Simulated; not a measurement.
# Pt2Cr2Ga8, r2SCAN: a self-consistent calculation at fixed positions

Program: an electronic-structure code (development build), plane waves with its own PAW datasets. The cell is a known structure type with other elements put in, at an estimated volume. It was generated, and needn't be a real material.

## Input

Lengths are in Å, energies in eV and positions fractional. Keys for the starting density, mixing and convergence are left out.

```yaml
crystal:
  lattice:
    - [3.34275, 5.027438, 0.0]
    - [3.34275, -5.027438, 0.0]
    - [0.0, 0.0, -7.544788]
  atoms:
    - { symbol: Pt, position: [0.0, 0.0, 0.0] }
    - { symbol: Pt, position: [0.0, 0.0, 0.5] }
    - { symbol: Cr, position: [0.357, 0.643, 0.75] }
    - { symbol: Cr, position: [0.643, 0.357, 0.25] }
    - { symbol: Ga, position: [0.24, 0.76, 0.967] }
    - { symbol: Ga, position: [0.76, 0.24, 0.467] }
    - { symbol: Ga, position: [0.76, 0.24, 0.033] }
    - { symbol: Ga, position: [0.24, 0.76, 0.533] }
    - { symbol: Ga, position: [0.722, 0.778, 0.75] }
    - { symbol: Ga, position: [0.278, 0.222, 0.25] }
    - { symbol: Ga, position: [0.778, 0.722, 0.25] }
    - { symbol: Ga, position: [0.222, 0.278, 0.75] }
kpoints:
  mp_grid: { grid: [3, 3, 3], shift: [0.5, 0.5, 0.5] }
magnetization:
  spin_polarized: false
scf:
  occupations: { method: fermi_dirac }
  lower_state_search: "off"
hamiltonian:
  pseudopotentials: { kind: paw }
  xc: r2scan
basis:
  ecutwfc: 500
```

## Result

- Free energy: -62147.0149 eV per cell, -5178.9179 eV per atom (its zero depends on the PAW datasets)
- Energy extrapolated to zero smearing: -62146.8556 eV per cell
- Valence electrons: 168
- k-points at the start of the run: 8
- Spin: not polarised

Electrons near each atom are the smooth valence density's integral over a sphere (radii in Å: Pt 1.40, Cr 1.40, Ga 1.40). The spheres may overlap, only waves up to 11 Å⁻¹ are summed, and the values aren't ionic charges.

| Atom | Electrons |
|---|---|
| Pt 1 | 17.31 |
| Pt 2 | 17.31 |
| Cr 3 | 14.74 |
| Cr 4 | 14.74 |
| Ga 5 | 12.31 |
| Ga 6 | 12.31 |
| Ga 7 | 12.31 |
| Ga 8 | 12.31 |
| Ga 9 | 12.37 |
| Ga 10 | 12.37 |
| Ga 11 | 12.37 |
| Ga 12 | 12.37 |

Long-wave Fourier components of the smooth valence density, as its integral over the cell times exp(-iG·r), in electrons:

| h k l | d, Å | Re | Im |
|---|---|---|---|
| 0 1 0 | 5.567 | 18.2 | 0.00 |
| 1 0 0 | 5.567 | 18.2 | 0.00 |
| 1 -1 0 | 5.027 | 22.3 | 0.00 |
| 0 1 1 | 4.480 | -27.2 | 0.00 |
| 0 1 -1 | 4.480 | 27.2 | 0.00 |
| 1 0 1 | 4.480 | 27.2 | 0.00 |
| 1 0 -1 | 4.480 | -27.2 | 0.00 |
| 1 -1 1 | 4.184 | -35.6 | 0.00 |
| 1 -1 -1 | 4.184 | 35.6 | 0.00 |
| 0 0 2 | 3.772 | 0.94 | 0.00 |
| 1 1 0 | 3.343 | 44.2 | 0.00 |
| 0 1 2 | 3.123 | 36.9 | 0.00 |
| 0 1 -2 | 3.123 | 36.9 | 0.00 |
| 1 0 2 | 3.123 | 36.9 | 0.00 |

This state isn't known to be the ground state.
